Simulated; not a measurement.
# Ce2, r2SCAN: a self-consistent calculation at fixed positions

Program: an electronic-structure code (development build), plane waves with its own PAW datasets. The cell is strained, with displaced atoms. It was generated, and needn't be a real material.

## Input

Lengths are in Å, energies in eV and positions fractional. Keys for the starting density, mixing and convergence are left out.

```yaml
crystal:
  lattice:
    - [1.5591485, 2.99822488, -0.01372225]
    - [1.60873881, -3.02376715, -0.00575053]
    - [0.03301688, 0.00696182, -5.28211632]
  atoms:
    - { symbol: Ce, position: [0.11392229, 0.90646873, 0.74926577] }
    - { symbol: Ce, position: [0.88402168, 0.10450503, 0.25170358] }
kpoints:
  mp_grid: { grid: [6, 6, 4], shift: [0.0, 0.0, 0.0] }
magnetization:
  spin_polarized: false
scf:
  occupations: { method: fermi_dirac }
  lower_state_search: "off"
hamiltonian:
  pseudopotentials: { kind: paw }
  xc: r2scan
basis:
  ecutwfc: 500
```

## Result

- Free energy: -13179.4235 eV per cell, -6589.7118 eV per atom (its zero depends on the PAW datasets)
- Energy extrapolated to zero smearing: -13179.3444 eV per cell
- Valence electrons: 24
- k-points at the start of the run: 76
- Spin: not polarised

Electrons near each atom are the smooth valence density's integral over a sphere (radii in Å: Ce 1.40). The spheres may overlap, only waves up to 11 Å⁻¹ are summed, and the values aren't ionic charges.

| Atom | Electrons |
|---|---|
| Ce 1 | 9.68 |
| Ce 2 | 9.68 |

Long-wave Fourier components of the smooth valence density, as its integral over the cell times exp(-iG·r), in electrons:

| h k l | d, Å | Re | Im |
|---|---|---|---|
| 0 0 1 | 5.282 | -0.13 | 0.00 |
| 1 -1 0 | 3.011 | 2.09 | 0.09 |
| 0 1 0 | 2.822 | 6.60 | -0.23 |
| 1 0 0 | 2.785 | 5.93 | 0.04 |
| 0 0 2 | 2.641 | -6.92 | 0.04 |
| 1 -1 1 | 2.619 | 6.58 | 0.25 |
| 1 -1 -1 | 2.612 | -6.57 | -0.29 |
| 0 1 1 | 2.499 | -3.57 | 0.13 |
| 0 1 -1 | 2.479 | 3.43 | -0.11 |
| 1 0 1 | 2.476 | 3.88 | 0.01 |
| 1 0 -1 | 2.451 | -3.85 | -0.04 |
| 1 -1 2 | 1.988 | -0.63 | -0.02 |
| 1 -1 -2 | 1.983 | -0.55 | -0.03 |
| 0 1 2 | 1.938 | -1.98 | 0.08 |

This state isn't known to be the ground state.
